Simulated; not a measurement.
# Te2Dy6Fe, r2SCAN: a self-consistent calculation at fixed positions

Program: an electronic-structure code (development build), plane waves with its own PAW datasets. The cell is strained, with displaced atoms. It was generated, and needn't be a real material.

## Input

Lengths are in Å, energies in eV and positions fractional. Keys for the starting density, mixing and convergence are left out.

```yaml
crystal:
  lattice:
    - [8.206858, 0.017877, -0.056946]
    - [-4.087947, 7.335256, 0.073155]
    - [-0.027731, 0.025125, 4.022658]
  atoms:
    - { symbol: Te, position: [0.318035, 0.668699, 0.987051] }
    - { symbol: Te, position: [0.681358, 0.343075, 0.008333] }
    - { symbol: Dy, position: [0.601193, 0.998028, 0.511443] }
    - { symbol: Dy, position: [0.406729, 0.392489, 0.512735] }
    - { symbol: Dy, position: [0.00937, 0.619, 0.503551] }
    - { symbol: Fe, position: [0.993958, 0.996022, 0.482043] }
    - { symbol: Dy, position: [0.230944, 0.997623, 0.999363] }
    - { symbol: Dy, position: [0.781231, 0.777076, 0.030714] }
    - { symbol: Dy, position: [0.022732, 0.241691, 0.01844] }
kpoints:
  mp_grid: { grid: [3, 3, 5], shift: [0.5, 0.0, 0.5] }
magnetization:
  spin_polarized: false
scf:
  occupations: { method: fermi_dirac, width: 0.0364 }
hamiltonian:
  pseudopotentials: { kind: paw }
  xc: r2scan
basis:
  ecutwfc: 500
```

## Result

- Free energy: -82160.8883 eV per cell, -9128.9876 eV per atom (its zero depends on the PAW datasets)
- Energy extrapolated to zero smearing: -82160.7055 eV per cell
- Valence electrons: 168
- k-points at the start of the run: 23
- Spin: not polarised

Electrons near each atom are the smooth valence density's integral over a sphere (radii in Å: Te 1.40, Dy 1.40, Fe 1.40). The spheres may overlap, only waves up to 11 Å⁻¹ are summed, and the values aren't ionic charges.

| Atom | Electrons |
|---|---|
| Te 1 | 14.27 |
| Te 2 | 14.25 |
| Dy 3 | 17.82 |
| Dy 4 | 17.83 |
| Dy 5 | 17.88 |
| Fe 6 | 15.75 |
| Dy 7 | 17.95 |
| Dy 8 | 17.97 |
| Dy 9 | 17.92 |

Long-wave Fourier components of the smooth valence density, as the integral over the cell of the density times exp(-iG·r), in electrons:

| h k l | d, Å | Re | Im |
|---|---|---|---|
| 0 1 0 | 7.344 | 13.1 | 2.20 |
| 1 0 0 | 7.177 | 15.3 | -2.59 |
| 1 -1 0 | 7.150 | 12.3 | -3.38 |
| 1 1 0 | 4.213 | 5.10 | 9.76 |
| 1 -2 0 | 4.196 | 4.84 | 10.2 |
| 2 -1 0 | 4.103 | 8.82 | -3.38 |
| 0 0 1 | 4.022 | 9.69 | -3.11 |
| 0 2 0 | 3.672 | 7.64 | 5.18 |
| 2 0 0 | 3.589 | 8.78 | -3.17 |
| 2 -2 0 | 3.575 | 12.1 | -0.87 |
| 0 1 1 | 3.546 | 0.94 | -3.19 |
| 1 -1 -1 | 3.533 | 1.47 | 5.01 |
| 1 0 -1 | 3.518 | 1.85 | 2.48 |
| 0 1 -1 | 3.509 | 0.34 | 1.13 |

This state isn't known to be the ground state. Spin polarisation was switched off, and a magnetic state may lie much lower.
